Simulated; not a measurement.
# I2Yb2O5PbV, PBE: a self-consistent calculation at fixed positions

Program: an electronic-structure code (development build), plane waves with its own PAW datasets. The cell is a stack of two films. It was generated, and needn't be a real material.

## Input

Lengths are in Å, energies in eV and positions fractional. Keys for the starting density, mixing and convergence are left out.

```yaml
crystal:
  lattice:
    - [3.829366, 0.003231, -0.000432]
    - [0.003231, 3.82772, 0.000982]
    - [-0.001613, 0.003666, 14.315518]
  atoms:
    - { symbol: I, position: [0.739213, 0.613355, 0.484683] }
    - { symbol: I, position: [0.214652, 0.107886, 0.301189] }
    - { symbol: Yb, position: [0.709141, 0.614434, 0.193732] }
    - { symbol: Yb, position: [0.219993, 0.120341, 0.573578] }
    - { symbol: O, position: [0.200105, 0.643618, 0.068328] }
    - { symbol: O, position: [0.700627, 0.096742, 0.067471] }
    - { symbol: Pb, position: [0.784289, 0.330376, 0.729592] }
    - { symbol: V, position: [0.302943, 0.826081, 0.908393] }
    - { symbol: O, position: [0.2832, 0.833648, 0.79317] }
    - { symbol: O, position: [0.288618, 0.390206, 0.943879] }
    - { symbol: O, position: [0.812614, 0.865643, 0.945029] }
kpoints:
  mp_grid: { grid: [5, 5, 2], shift: [0.5, 0.5, 0.5] }
magnetization:
  spin_polarized: true
scf:
  occupations: { method: fermi_dirac, width: 0.1176 }
hamiltonian:
  pseudopotentials: { kind: paw }
  xc: pbe
basis:
  ecutwfc: 420
```

## Result

- Free energy: -60268.8815 eV per cell, -5478.9892 eV per atom (its zero depends on the PAW datasets)
- Energy extrapolated to zero smearing: -60268.6756 eV per cell
- Valence electrons: 139
- k-points at the start of the run: 25
- Spin: collinear
- Total spin moment of the cell: about 2.8 μB

Electrons near each atom are the smooth valence density's integral over a sphere (radii in Å: I 1.40, Yb 1.40, O 0.95, Pb 1.40, V 1.40). The spheres may overlap, only waves up to 11 Å⁻¹ are summed, and the values aren't ionic charges. The spin moments are the program's own, from other spheres that don't overlap.

| Atom | Electrons | Spin moment, μB |
|---|---|---|
| I 1 | 15.24 | -0.01 |
| I 2 | 15.21 | 0.01 |
| Yb 3 | 21.94 | 0.23 |
| Yb 4 | 22.19 | -0.01 |
| O 5 | 5.31 | 0.92 |
| O 6 | 5.26 | 1.02 |
| Pb 7 | 11.92 | -0.03 |
| V 8 | 13.71 | -0.04 |
| O 9 | 5.69 | 0.03 |
| O 10 | 5.57 | 0.15 |
| O 11 | 5.51 | 0.30 |

Long-wave Fourier components of the smooth valence density, as its integral over the cell times exp(-iG·r), in electrons:

| h k l | d, Å | Re | Im |
|---|---|---|---|
| 0 0 1 | 14.316 | -2.04 | -3.64 |
| 0 0 2 | 7.158 | 3.73 | -10.6 |
| 0 0 3 | 4.772 | -16.0 | 29.3 |
| 1 0 0 | 3.829 | -0.74 | -5.17 |
| 0 1 0 | 3.828 | 2.64 | 6.00 |
| 1 0 -1 | 3.700 | -22.7 | 1.17 |
| 1 0 1 | 3.699 | 8.52 | 7.09 |
| 0 1 1 | 3.698 | 4.50 | 31.3 |
| 0 1 -1 | 3.697 | -15.6 | 9.91 |
| 0 0 4 | 3.579 | 15.9 | 0.37 |
| 1 0 -2 | 3.377 | -12.7 | -9.28 |
| 1 0 2 | 3.376 | 15.0 | -12.5 |
| 0 1 2 | 3.376 | -3.82 | 11.2 |
| 0 1 -2 | 3.375 | 16.3 | -2.38 |

This state isn't known to be the ground state.
